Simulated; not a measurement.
# Br4Cd2, PBE: a self-consistent calculation at fixed positions

Program: an electronic-structure code (development build), plane waves with its own PAW datasets. The cell matches entry 8104257 of the Crystallography Open Database, at 0.979 times its volume per atom.

## Input

Lengths are in Å, energies in eV and positions fractional. Keys for the starting density, mixing and convergence are left out.

```yaml
crystal:
  lattice:
    - [1.978724, 3.427249, 0.0]
    - [-1.978724, 3.427249, 0.0]
    - [0.0, 0.0, 12.474154]
  atoms:
    - { symbol: Br, position: [0.3333, 0.3334, 0.0] }
    - { symbol: Br, position: [0.6666, 0.6667, 0.5] }
    - { symbol: Cd, position: [0.3333, 0.3334, 0.375] }
    - { symbol: Cd, position: [0.6666, 0.6667, 0.875] }
    - { symbol: Br, position: [0.0, 0.0, 0.25] }
    - { symbol: Br, position: [0.0, 0.0, 0.75] }
kpoints:
  mp_grid: { grid: [5, 5, 2], shift: [0.0, 0.0, 0.0] }
magnetization:
  spin_polarized: false
scf:
  occupations: { method: methfessel_paxton, width: 0.0253 }
  lower_state_search: "off"
hamiltonian:
  pseudopotentials: { kind: paw }
  xc: pbe
basis:
  ecutwfc: 420
```

## Result

- Free energy: -27646.7697 eV per cell, -4607.7949 eV per atom (its zero depends on the PAW datasets)
- Energy extrapolated to zero smearing: -27646.7697 eV per cell
- Valence electrons: 68
- k-points at the start of the run: 18
- Spin: not polarised

Electrons near each atom are the smooth valence density's integral over a sphere (radii in Å: Br 1.40, Cd 1.40). The spheres may overlap, only waves up to 11 Å⁻¹ are summed, and the values aren't ionic charges.

| Atom | Electrons |
|---|---|
| Br 1 | 6.09 |
| Br 2 | 6.09 |
| Cd 3 | 18.61 |
| Cd 4 | 18.61 |
| Br 5 | 6.09 |
| Br 6 | 6.09 |

Long-wave Fourier components of the smooth valence density, as its integral over the cell times exp(-iG·r), in electrons:

| h k l | d, Å | Re | Im |
|---|---|---|---|
| 0 0 2 | 6.237 | 0.00 | 35.7 |
| 0 1 0 | 3.427 | -11.0 | 0.01 |
| 1 0 0 | 3.427 | -11.0 | -0.01 |
| 1 1 0 | 3.427 | -11.0 | 0.00 |
| 0 1 1 | 3.305 | -17.4 | 11.6 |
| 0 1 -1 | 3.305 | 17.4 | 11.6 |
| 1 0 1 | 3.305 | -17.4 | 11.6 |
| 1 0 -1 | 3.305 | 17.4 | 11.6 |
| 1 1 1 | 3.305 | 17.4 | -11.6 |
| 1 1 -1 | 3.305 | -17.4 | -11.6 |
| 0 0 4 | 3.119 | -15.4 | 0.00 |
| 0 1 2 | 3.004 | -8.60 | -13.4 |
| 0 1 -2 | 3.004 | -8.60 | 13.4 |
| 1 0 2 | 3.004 | -8.60 | -13.4 |

This state isn't known to be the ground state.
